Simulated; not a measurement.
# S8Ho4Cu4, PBE +U: a self-consistent calculation at fixed positions

Program: an electronic-structure code (development build), plane waves with its own PAW datasets. The cell is strained, with displaced atoms. It was generated, and needn't be a real material. It carries a charge of +1 e.

## Input

Lengths are in Å, energies in eV and positions fractional. Keys for the starting density, mixing and convergence are left out.

```yaml
crystal:
  lattice:
    - [13.106569, -0.001866, 0.020684]
    - [-0.000554, 3.88741, 0.000149]
    - [0.009696, 0.000236, 6.100442]
  symmetry: { detect: false, time_reversal: true }
  atoms:
    - { symbol: S, position: [0.464916, 0.248587, 0.757113] }
    - { symbol: S, position: [0.038622, 0.755238, 0.243836] }
    - { symbol: S, position: [0.969242, 0.251053, 0.730565] }
    - { symbol: S, position: [0.545865, 0.757833, 0.242169] }
    - { symbol: Ho, position: [0.130115, 0.24014, 0.48929] }
    - { symbol: Ho, position: [0.369466, 0.7407, 0.989562] }
    - { symbol: Ho, position: [0.630827, 0.254858, 0.01273] }
    - { symbol: Ho, position: [0.868099, 0.733296, 0.502305] }
    - { symbol: Cu, position: [0.451393, 0.253757, 0.383347] }
    - { symbol: Cu, position: [0.051577, 0.770975, 0.887336] }
    - { symbol: Cu, position: [0.95118, 0.243578, 0.11046] }
    - { symbol: Cu, position: [0.551829, 0.74633, 0.616733] }
    - { symbol: S, position: [0.293953, 0.242378, 0.22473] }
    - { symbol: S, position: [0.203903, 0.758712, 0.741145] }
    - { symbol: S, position: [0.793315, 0.259782, 0.26671] }
    - { symbol: S, position: [0.705742, 0.751573, 0.770969] }
kpoints:
  mp_grid: { grid: [2, 5, 3], shift: [0.5, 0.0, 0.5] }
magnetization:
  spin_polarized: false
scf:
  occupations: { method: fermi_dirac, width: 0.0202 }
hamiltonian:
  pseudopotentials: { kind: paw }
  xc: pbe
  hubbard:
    projectors: all-electron-ortho-atomic
    sites:
      - { species: Cu, l: d, u: 6.15, j: 0.69 }
      - { species: Ho, l: f, u: 3.55, j: 0.76 }
total_charge: 1
basis:
  ecutwfc: 420
```

## Result

- Free energy: -79003.5095 eV per cell, -4937.7193 eV per atom (its zero depends on the PAW datasets)
- Energy extrapolated to zero smearing: -79003.5027 eV per cell
- Valence electrons: 207
- k-points at the start of the run: 15
- Spin: not polarised

Electrons near each atom are the smooth valence density's integral over a sphere (radii in Å: S 1.32, Ho 1.40, Cu 1.40). The spheres may overlap, only waves up to 11 Å⁻¹ are summed, and the values aren't ionic charges.

| Atom | Electrons |
|---|---|
| S 1 | 5.49 |
| S 2 | 5.53 |
| S 3 | 5.51 |
| S 4 | 5.48 |
| Ho 5 | 18.99 |
| Ho 6 | 18.99 |
| Ho 7 | 19.04 |
| Ho 8 | 18.97 |
| Cu 9 | 18.69 |
| Cu 10 | 18.93 |
| Cu 11 | 18.74 |
| Cu 12 | 18.78 |
| S 13 | 5.43 |
| S 14 | 5.46 |
| S 15 | 5.45 |
| S 16 | 5.44 |

Eigenvalues of the Hubbard occupation matrices (for one spin):

- Ho 5 4f: 0.08 0.17 0.99 0.99 1.00 1.00 1.00
- Ho 6 4f: 0.07 0.17 0.98 1.00 1.00 1.00 1.00
- Ho 7 4f: 0.09 0.16 0.98 0.99 1.00 1.00 1.00
- Ho 8 4f: 0.07 0.17 0.99 0.99 1.00 1.00 1.00
- Cu 9 3d: 0.97 0.98 0.98 0.99 0.99
- Cu 10 3d: 0.96 0.97 0.98 0.99 0.99
- Cu 11 3d: 0.97 0.97 0.98 0.98 0.99
- Cu 12 3d: 0.97 0.98 0.98 0.99 0.99

Long-wave Fourier components of the smooth valence density, as the integral over the cell of the density times exp(-iG·r), in electrons:

| h k l | d, Å | Re | Im |
|---|---|---|---|
| 1 0 0 | 13.107 | 0.09 | 0.36 |
| 2 0 0 | 6.553 | 52.6 | -2.34 |
| 0 0 1 | 6.100 | 1.40 | -1.04 |
| 1 0 1 | 5.537 | 0.74 | -1.34 |
| 1 0 -1 | 5.524 | -1.24 | -0.77 |
| 2 0 1 | 4.472 | 23.7 | 0.00 |
| 2 0 -1 | 4.458 | -23.2 | -0.43 |
| 3 0 0 | 4.369 | 0.42 | -0.44 |
| 0 1 0 | 3.887 | 0.44 | -0.24 |
| 1 -1 0 | 3.727 | 3.91 | -2.37 |
| 1 1 0 | 3.727 | 3.32 | -2.79 |
| 3 0 1 | 3.557 | 75.1 | -0.10 |
| 3 0 -1 | 3.547 | 74.0 | -0.74 |
| 2 -1 0 | 3.344 | 11.1 | -2.59 |

A later search on this cell and these settings reached a state 1.3 meV per atom lower, so the state above isn't the ground state. Spin polarisation was switched off, and a magnetic state may lie much lower.
